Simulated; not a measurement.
# Cr8S8, PBE: a self-consistent calculation at fixed positions

Program: an electronic-structure code (development build), plane waves with its own PAW datasets. The cell is strained, with displaced atoms. It was generated, and needn't be a real material.

## Input

Lengths are in Å, energies in eV and positions fractional. Keys for the starting density, mixing and convergence are left out.

```yaml
crystal:
  lattice:
    - [3.611937, -0.055036, -6.18218]
    - [-3.43388, 5.795007, 0.16382]
    - [3.518185, 0.20651, 6.126001]
  atoms:
    - { symbol: Cr, position: [0.978612, 0.997878, 0.953388] }
    - { symbol: Cr, position: [0.945323, 0.472193, 0.920181] }
    - { symbol: Cr, position: [0.523041, 0.005721, 0.510916] }
    - { symbol: Cr, position: [0.49722, 0.512253, 0.51793] }
    - { symbol: Cr, position: [0.26549, 0.990224, 0.765824] }
    - { symbol: Cr, position: [0.254512, 0.517961, 0.786864] }
    - { symbol: Cr, position: [0.770376, 0.995872, 0.232707] }
    - { symbol: Cr, position: [0.743964, 0.529139, 0.266394] }
    - { symbol: S, position: [0.009528, 0.347194, 0.340539] }
    - { symbol: S, position: [0.035631, 0.837614, 0.308747] }
    - { symbol: S, position: [0.553358, 0.354741, 0.820334] }
    - { symbol: S, position: [0.500998, 0.815248, 0.801431] }
    - { symbol: S, position: [0.472095, 0.107783, 0.178853] }
    - { symbol: S, position: [0.454794, 0.654328, 0.177434] }
    - { symbol: S, position: [0.893028, 0.123041, 0.676524] }
    - { symbol: S, position: [0.955812, 0.709091, 0.69806] }
kpoints:
  mp_grid: { grid: [3, 3, 3], shift: [0.0, 0.0, 0.0] }
magnetization:
  spin_polarized: false
scf:
  occupations: { method: fermi_dirac }
  lower_state_search: "off"
hamiltonian:
  pseudopotentials: { kind: paw }
  xc: pbe
basis:
  ecutwfc: 420
```

## Result

- Free energy: -34237.5690 eV per cell, -2139.8481 eV per atom (its zero depends on the PAW datasets)
- Energy extrapolated to zero smearing: -34237.0810 eV per cell
- Valence electrons: 160
- k-points at the start of the run: 14
- Spin: not polarised

Electrons near each atom are the smooth valence density's integral over a sphere (radii in Å: Cr 1.40, S 1.32). The spheres may overlap, only waves up to 11 Å⁻¹ are summed, and the values aren't ionic charges.

| Atom | Electrons |
|---|---|
| Cr 1 | 13.36 |
| Cr 2 | 13.17 |
| Cr 3 | 13.39 |
| Cr 4 | 12.98 |
| Cr 5 | 13.61 |
| Cr 6 | 13.59 |
| Cr 7 | 13.69 |
| Cr 8 | 13.46 |
| S 9 | 5.43 |
| S 10 | 5.41 |
| S 11 | 5.43 |
| S 12 | 5.60 |
| S 13 | 5.43 |
| S 14 | 5.54 |
| S 15 | 5.73 |
| S 16 | 5.62 |

Long-wave Fourier components of the smooth valence density, as the integral over the cell of the density times exp(-iG·r), in electrons:

| h k l | d, Å | Re | Im |
|---|---|---|---|
| 1 0 -1 | 6.149 | -6.33 | -5.24 |
| 0 1 0 | 5.862 | 2.48 | 6.26 |
| 0 0 1 | 5.564 | 1.95 | 12.0 |
| 1 0 0 | 5.524 | -1.91 | 9.65 |
| 1 -1 0 | 5.453 | -0.58 | 2.48 |
| 0 1 -1 | 5.296 | 0.75 | 1.38 |
| 1 -1 -1 | 4.341 | -0.35 | 6.70 |
| 1 1 -1 | 4.151 | 1.89 | -5.19 |
| 1 -1 1 | 3.562 | 1.16 | -5.98 |
| 2 -1 -1 | 3.440 | -0.23 | 3.52 |
| 1 0 -2 | 3.435 | -9.40 | -16.2 |
| 2 0 -1 | 3.407 | -0.18 | 4.26 |
| 0 1 1 | 3.388 | 1.75 | -3.17 |
| 1 1 0 | 3.332 | 4.82 | -1.79 |

This state isn't known to be the ground state. Spin polarisation was switched off, and a magnetic state may lie much lower.
